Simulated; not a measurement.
# CuCs2F6, PBE: a self-consistent calculation at fixed positions

Program: an electronic-structure code (development build), plane waves with its own PAW datasets. The cell is a known structure type with other elements put in, at an estimated volume. It was generated, and needn't be a real material.

## Input

Lengths are in Å, energies in eV and positions fractional. Keys for the starting density, mixing and convergence are left out.

```yaml
crystal:
  lattice:
    - [6.307576, 0.0, 0.0]
    - [-3.153788, 5.462524, 0.0]
    - [0.0, 0.0, 5.060935]
  atoms:
    - { symbol: Cu, position: [0.0, 0.0, 0.5] }
    - { symbol: Cs, position: [0.6667, 0.3333, 0.19957] }
    - { symbol: Cs, position: [0.3333, 0.6667, 0.80043] }
    - { symbol: F, position: [0.1497, 0.2995, 0.2862] }
    - { symbol: F, position: [0.7005, 0.8502, 0.2862] }
    - { symbol: F, position: [0.1498, 0.8503, 0.2862] }
    - { symbol: F, position: [0.2995, 0.1497, 0.7138] }
    - { symbol: F, position: [0.8502, 0.7005, 0.7138] }
    - { symbol: F, position: [0.8503, 0.1498, 0.7138] }
kpoints:
  mp_grid: { grid: [4, 4, 4], shift: [0.0, 0.0, 0.5] }
magnetization:
  spin_polarized: false
scf:
  occupations: { method: fermi_dirac }
  lower_state_search: "off"
hamiltonian:
  pseudopotentials: { kind: paw }
  xc: pbe
basis:
  ecutwfc: 420
```

## Result

- Free energy: -22817.6294 eV per cell, -2535.2922 eV per atom (its zero depends on the PAW datasets)
- Energy extrapolated to zero smearing: -22817.5152 eV per cell
- Valence electrons: 79
- k-points at the start of the run: 20
- Spin: not polarised

Electrons near each atom are the smooth valence density's integral over a sphere (radii in Å: Cu 1.40, Cs 1.40, F 0.96). The spheres may overlap, only waves up to 11 Å⁻¹ are summed, and the values aren't ionic charges.

| Atom | Electrons |
|---|---|
| Cu 1 | 18.90 |
| Cs 2 | 6.67 |
| Cs 3 | 6.67 |
| F 4 | 6.59 |
| F 5 | 6.59 |
| F 6 | 6.59 |
| F 7 | 6.59 |
| F 8 | 6.59 |
| F 9 | 6.59 |

Long-wave Fourier components of the smooth valence density, as the integral over the cell of the density times exp(-iG·r), in electrons:

| h k l | d, Å | Re | Im |
|---|---|---|---|
| 0 1 0 | 5.463 | 22.3 | 0.00 |
| 1 0 0 | 5.463 | 22.3 | 0.00 |
| 1 -1 0 | 5.463 | 22.3 | 0.00 |
| 0 0 1 | 5.061 | -21.8 | 0.00 |
| 0 1 1 | 3.712 | -18.3 | 0.00 |
| 0 1 -1 | 3.712 | -19.7 | 0.00 |
| 1 0 1 | 3.712 | -19.7 | 0.00 |
| 1 0 -1 | 3.712 | -18.3 | 0.00 |
| 1 -1 1 | 3.712 | -18.3 | 0.00 |
| 1 -1 -1 | 3.712 | -19.7 | 0.00 |
| 1 1 0 | 3.154 | 11.0 | -0.01 |
| 2 -1 0 | 3.154 | 11.0 | 0.01 |
| 1 -2 0 | 3.154 | 11.0 | -0.01 |
| 0 2 0 | 2.731 | -3.55 | 0.00 |

This state isn't known to be the ground state.
